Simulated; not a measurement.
# Sr2Ag4Ir4, a composed functional: a self-consistent calculation at fixed positions

Program: an electronic-structure code (development build), plane waves with its own PAW datasets. The cell is a known structure type with other elements put in, at an estimated volume. It was generated, and needn't be a real material.

## Input

Lengths are in Å, energies in eV and positions fractional. Keys for the starting density, mixing and convergence are left out.

```yaml
crystal:
  lattice:
    - [0.0, 5.232222, 3.353318]
    - [0.0, -5.232222, 3.353318]
    - [5.966091, 0.0, -3.353318]
  atoms:
    - { symbol: Sr, position: [0.0, 0.0, 0.0] }
    - { symbol: Sr, position: [0.75, 0.25, 0.5] }
    - { symbol: Ag, position: [0.323, 0.677, 0.0] }
    - { symbol: Ag, position: [0.677, 0.323, 0.0] }
    - { symbol: Ag, position: [0.427, 0.573, 0.5] }
    - { symbol: Ag, position: [0.073, 0.927, 0.5] }
    - { symbol: Ir, position: [0.3698, 0.3698, 0.7396] }
    - { symbol: Ir, position: [0.6302, 0.6302, 0.2604] }
    - { symbol: Ir, position: [0.3802, 0.8802, 0.7604] }
    - { symbol: Ir, position: [0.1198, 0.6198, 0.2396] }
kpoints:
  mp_grid: { grid: [4, 4, 3], shift: [0.5, 0.5, 0.0] }
magnetization:
  spin_polarized: false
scf:
  occupations: { method: gaussian, width: 0.0775 }
  lower_state_search: "off"
hamiltonian:
  pseudopotentials: { kind: paw }
  xc: { exchange: r2scan, correlation: pbe }
basis:
  ecutwfc: 500
```

## Result

- Free energy: -85299.0377 eV per cell, -8529.9038 eV per atom (its zero depends on the PAW datasets)
- Energy extrapolated to zero smearing: -85299.0165 eV per cell
- Valence electrons: 164
- k-points at the start of the run: 16
- Spin: not polarised

Electrons near each atom are the smooth valence density's integral over a sphere (radii in Å: Sr 1.40, Ag 1.40, Ir 1.40). The spheres may overlap, only waves up to 11 Å⁻¹ are summed, and the values aren't ionic charges.

| Atom | Electrons |
|---|---|
| Sr 1 | 7.97 |
| Sr 2 | 7.97 |
| Ag 3 | 18.84 |
| Ag 4 | 18.84 |
| Ag 5 | 18.84 |
| Ag 6 | 18.84 |
| Ir 7 | 16.33 |
| Ir 8 | 16.33 |
| Ir 9 | 16.33 |
| Ir 10 | 16.33 |

Long-wave Fourier components of the smooth valence density, as its integral over the cell times exp(-iG·r), in electrons:

| h k l | d, Å | Re | Im |
|---|---|---|---|
| 1 0 0 | 5.104 | -26.4 | -26.4 |
| 0 1 0 | 5.104 | -26.4 | 26.4 |
| 0 1 -1 | 5.104 | -26.4 | -26.4 |
| 1 0 -1 | 5.104 | -26.4 | 26.4 |
| 1 -1 1 | 3.934 | -27.3 | 0.00 |
| 1 -1 -1 | 3.934 | -27.3 | 0.00 |
| 0 1 1 | 3.252 | 9.95 | 9.95 |
| 0 1 -2 | 3.252 | 9.96 | -9.96 |
| 1 0 1 | 3.252 | 9.95 | -9.95 |
| 1 0 -2 | 3.252 | 9.96 | 9.96 |
| 1 -2 0 | 2.995 | 15.6 | -15.6 |
| 1 -2 1 | 2.995 | 15.6 | 15.6 |
| 2 -1 0 | 2.995 | 15.6 | -15.6 |
| 2 -1 -1 | 2.995 | 15.6 | 15.6 |

This state isn't known to be the ground state.
